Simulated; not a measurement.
# CdTiO3, r2SCAN: a self-consistent calculation at fixed positions

Program: an electronic-structure code (development build), plane waves with its own PAW datasets. The cell is strained, with displaced atoms. It was generated, and needn't be a real material.

## Input

Lengths are in Å, energies in eV and positions fractional. Keys for the starting density, mixing and convergence are left out.

```yaml
crystal:
  lattice:
    - [3.642607, -0.075607, 0.100373]
    - [-0.075607, 3.769377, -0.00528]
    - [0.100373, -0.00528, 3.699926]
  atoms:
    - { symbol: Cd, position: [0.981886, 0.01981, 0.0375] }
    - { symbol: Ti, position: [0.509685, 0.514067, 0.478139] }
    - { symbol: O, position: [0.008233, 0.937904, 0.503323] }
    - { symbol: O, position: [0.435326, 0.032783, 0.963586] }
    - { symbol: O, position: [0.990403, 0.491169, 0.0512] }
kpoints:
  mp_grid: { grid: [5, 5, 5], shift: [0.0, 0.0, 0.5] }
magnetization:
  spin_polarized: true
scf:
  occupations: { method: fermi_dirac }
hamiltonian:
  pseudopotentials: { kind: paw }
  xc: r2scan
basis:
  ecutwfc: 500
```

## Result

- Free energy: -12469.0372 eV per cell, -2493.8074 eV per atom (its zero depends on the PAW datasets)
- Energy extrapolated to zero smearing: -12468.9930 eV per cell
- Valence electrons: 50
- k-points at the start of the run: 63
- Spin: collinear
- Total spin moment of the cell: about 1.4 μB

Electrons near each atom are the smooth valence density's integral over a sphere (radii in Å: Cd 1.40, Ti 1.40, O 0.95). The spheres may overlap, only waves up to 11 Å⁻¹ are summed, and the values aren't ionic charges. The spin moments are the program's own, from other spheres that don't overlap.

| Atom | Electrons | Spin moment, μB |
|---|---|---|
| Cd 1 | 21.46 | 0.00 |
| Ti 2 | 10.41 | 1.18 |
| O 3 | 5.89 | -0.02 |
| O 4 | 5.98 | -0.02 |
| O 5 | 5.88 | -0.01 |

Long-wave Fourier components of the smooth valence density, as the integral over the cell of the density times exp(-iG·r), in electrons:

| h k l | d, Å | Re | Im |
|---|---|---|---|
| 0 1 0 | 3.767 | 11.3 | -0.50 |
| 0 0 1 | 3.696 | 11.1 | -4.99 |
| 1 0 0 | 3.636 | 12.0 | 0.32 |
| 1 -1 0 | 2.671 | 14.7 | -1.11 |
| 1 0 1 | 2.666 | 15.2 | -4.21 |
| 0 1 -1 | 2.640 | 14.5 | -5.09 |
| 0 1 1 | 2.637 | 14.1 | -4.27 |
| 1 1 0 | 2.565 | 14.0 | -0.97 |
| 1 0 -1 | 2.524 | 13.0 | 3.71 |
| 1 -1 1 | 2.208 | -3.74 | -0.81 |
| 1 1 1 | 2.145 | -5.05 | -4.13 |
| 1 -1 -1 | 2.124 | -5.59 | 4.16 |
| 1 1 -1 | 2.071 | -4.59 | 1.24 |
| 0 2 0 | 1.883 | 20.2 | -1.78 |

This state isn't known to be the ground state.
